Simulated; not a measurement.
# SiK2F6, a composed functional: a self-consistent calculation at fixed positions

Program: an electronic-structure code (development build), plane waves with its own PAW datasets. The cell is a slab in vacuum. It was generated, and needn't be a real material.

## Input

Lengths are in Å, energies in eV and positions fractional. Keys for the starting density, mixing and convergence are left out.

```yaml
crystal:
  lattice:
    - [5.789528, 0.0, 0.0]
    - [3.067796, 5.03248, 0.0]
    - [0.0, 0.0, 19.30030893]
  atoms:
    - { symbol: Si, position: [0.838126, 0.832729, 0.49764474] }
    - { symbol: K, position: [0.494328, 0.502373, 0.55959254] }
    - { symbol: K, position: [0.160936, 0.161869, 0.44040746] }
    - { symbol: F, position: [0.100344, 0.709463, 0.45267255] }
    - { symbol: F, position: [0.957639, 0.979012, 0.55122198] }
    - { symbol: F, position: [0.566187, 0.96231, 0.54695341] }
    - { symbol: F, position: [0.67991, 0.706425, 0.44707876] }
    - { symbol: F, position: [0.955496, 0.556243, 0.55015327] }
    - { symbol: F, position: [0.682541, 0.123748, 0.44968517] }
kpoints:
  mp_grid: { grid: [4, 4, 1], shift: [0.5, 0.0, 0.0] }
magnetization:
  spin_polarized: false
scf:
  occupations: { method: fermi_dirac, width: 0.0915 }
  lower_state_search: "off"
hamiltonian:
  pseudopotentials: { kind: paw }
  xc: { exchange: r2scan, correlation: pbesol }
efield:
  axis: 3
  dipole_correction: true
  amplitude: -0.257
basis:
  ecutwfc: 500
```

## Result

- Free energy: -8613.2233 eV per cell, -957.0248 eV per atom (its zero depends on the PAW datasets)
- Energy extrapolated to zero smearing: -8613.2233 eV per cell
- Valence electrons: 64
- k-points at the start of the run: 8
- Spin: not polarised

Electrons near each atom are the smooth valence density's integral over a sphere (radii in Å: Si 1.40, K 1.40, F 0.96). The spheres may overlap, only waves up to 11 Å⁻¹ are summed, and the values aren't ionic charges.

| Atom | Electrons |
|---|---|
| Si 1 | 8.33 |
| K 2 | 7.80 |
| K 3 | 7.80 |
| F 4 | 6.91 |
| F 5 | 6.85 |
| F 6 | 6.88 |
| F 7 | 6.82 |
| F 8 | 6.83 |
| F 9 | 6.83 |

Long-wave Fourier components of the smooth valence density, as its integral over the cell times exp(-iG·r), in electrons:

| h k l | d, Å | Re | Im |
|---|---|---|---|
| 0 0 1 | 19.300 | -60.1 | -0.11 |
| 0 0 2 | 9.650 | 49.2 | 0.19 |
| 0 0 3 | 6.433 | -33.3 | -0.21 |
| 1 1 0 | 5.093 | -4.44 | 7.96 |
| 0 1 0 | 5.032 | 5.79 | 8.78 |
| 1 0 0 | 4.943 | 4.26 | 9.98 |
| 1 1 1 | 4.924 | 3.06 | -5.96 |
| 1 1 -1 | 4.924 | 5.57 | -9.55 |
| 0 1 1 | 4.870 | -6.64 | -10.6 |
| 0 1 -1 | 4.870 | -4.53 | -6.31 |
| 0 0 4 | 4.825 | 15.2 | 0.17 |
| 1 0 1 | 4.789 | -5.28 | -10.9 |
| 1 0 -1 | 4.789 | -2.96 | -8.22 |
| 1 1 2 | 4.504 | -1.77 | 4.07 |

This state isn't known to be the ground state.
